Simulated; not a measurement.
# Ge4Ca8, r2SCAN: a self-consistent calculation at fixed positions

Program: an electronic-structure code (development build), plane waves with its own PAW datasets. The cell is strained, with displaced atoms. It was generated, and needn't be a real material.

## Input

Lengths are in Å, energies in eV and positions fractional. Keys for the starting density, mixing and convergence are left out.

```yaml
crystal:
  lattice:
    - [2.8113, 4.855984, -7.2879]
    - [-2.737592, 4.80251, -0.007261]
    - [2.773598, 4.81238, 7.244423]
  atoms:
    - { symbol: Ge, position: [0.02456, 0.36619, 0.306614] }
    - { symbol: Ge, position: [0.531102, 0.324975, 0.805394] }
    - { symbol: Ge, position: [0.447073, 0.654479, 0.229097] }
    - { symbol: Ge, position: [0.950473, 0.677979, 0.713127] }
    - { symbol: Ca, position: [0.49247, 0.002613, 0.509771] }
    - { symbol: Ca, position: [0.974203, 0.991129, 0.018585] }
    - { symbol: Ca, position: [0.236391, 0.987742, 0.770749] }
    - { symbol: Ca, position: [0.744317, 0.997512, 0.267222] }
    - { symbol: Ca, position: [0.268648, 0.334309, 0.066181] }
    - { symbol: Ca, position: [0.769901, 0.333131, 0.560626] }
    - { symbol: Ca, position: [0.192217, 0.669307, 0.482386] }
    - { symbol: Ca, position: [0.685705, 0.662392, 0.986664] }
kpoints:
  mp_grid: { grid: [3, 4, 3], shift: [0.5, 0.0, 0.0] }
magnetization:
  spin_polarized: false
scf:
  occupations: { method: cold, width: 0.0202 }
  lower_state_search: "off"
hamiltonian:
  pseudopotentials: { kind: paw }
  xc: r2scan
basis:
  ecutwfc: 500
```

## Result

- Free energy: -31791.0721 eV per cell, -2649.2560 eV per atom (its zero depends on the PAW datasets)
- Energy extrapolated to zero smearing: -31791.0721 eV per cell
- Valence electrons: 136
- k-points at the start of the run: 19
- Spin: not polarised

Electrons near each atom are the smooth valence density's integral over a sphere (radii in Å: Ge 1.40, Ca 1.40). The spheres may overlap, only waves up to 11 Å⁻¹ are summed, and the values aren't ionic charges.

| Atom | Electrons |
|---|---|
| Ge 1 | 12.72 |
| Ge 2 | 12.71 |
| Ge 3 | 12.72 |
| Ge 4 | 12.71 |
| Ca 5 | 8.32 |
| Ca 6 | 8.32 |
| Ca 7 | 8.32 |
| Ca 8 | 8.33 |
| Ca 9 | 8.35 |
| Ca 10 | 8.37 |
| Ca 11 | 8.36 |
| Ca 12 | 8.36 |

Long-wave Fourier components of the smooth valence density, as the integral over the cell of the density times exp(-iG·r), in electrons:

| h k l | d, Å | Re | Im |
|---|---|---|---|
| 1 0 0 | 8.061 | 0.26 | 1.18 |
| 0 0 1 | 8.005 | -1.35 | -1.24 |
| 1 0 -1 | 7.266 | -1.20 | 0.06 |
| 1 1 0 | 5.171 | 0.66 | 4.59 |
| 0 1 1 | 5.162 | 1.70 | 2.69 |
| 1 0 1 | 4.820 | -8.27 | -0.10 |
| 1 1 1 | 4.818 | -8.36 | 1.61 |
| 0 1 0 | 4.773 | -10.8 | 2.03 |
| 2 0 -1 | 4.341 | -3.42 | 0.02 |
| 1 0 -2 | 4.315 | -0.89 | 3.57 |
| 2 0 0 | 4.030 | 16.0 | 0.81 |
| 2 1 0 | 4.027 | -16.7 | 2.60 |
| 0 1 2 | 4.005 | 17.0 | -1.01 |
| 0 0 2 | 4.003 | -15.2 | 0.35 |

This state isn't known to be the ground state.
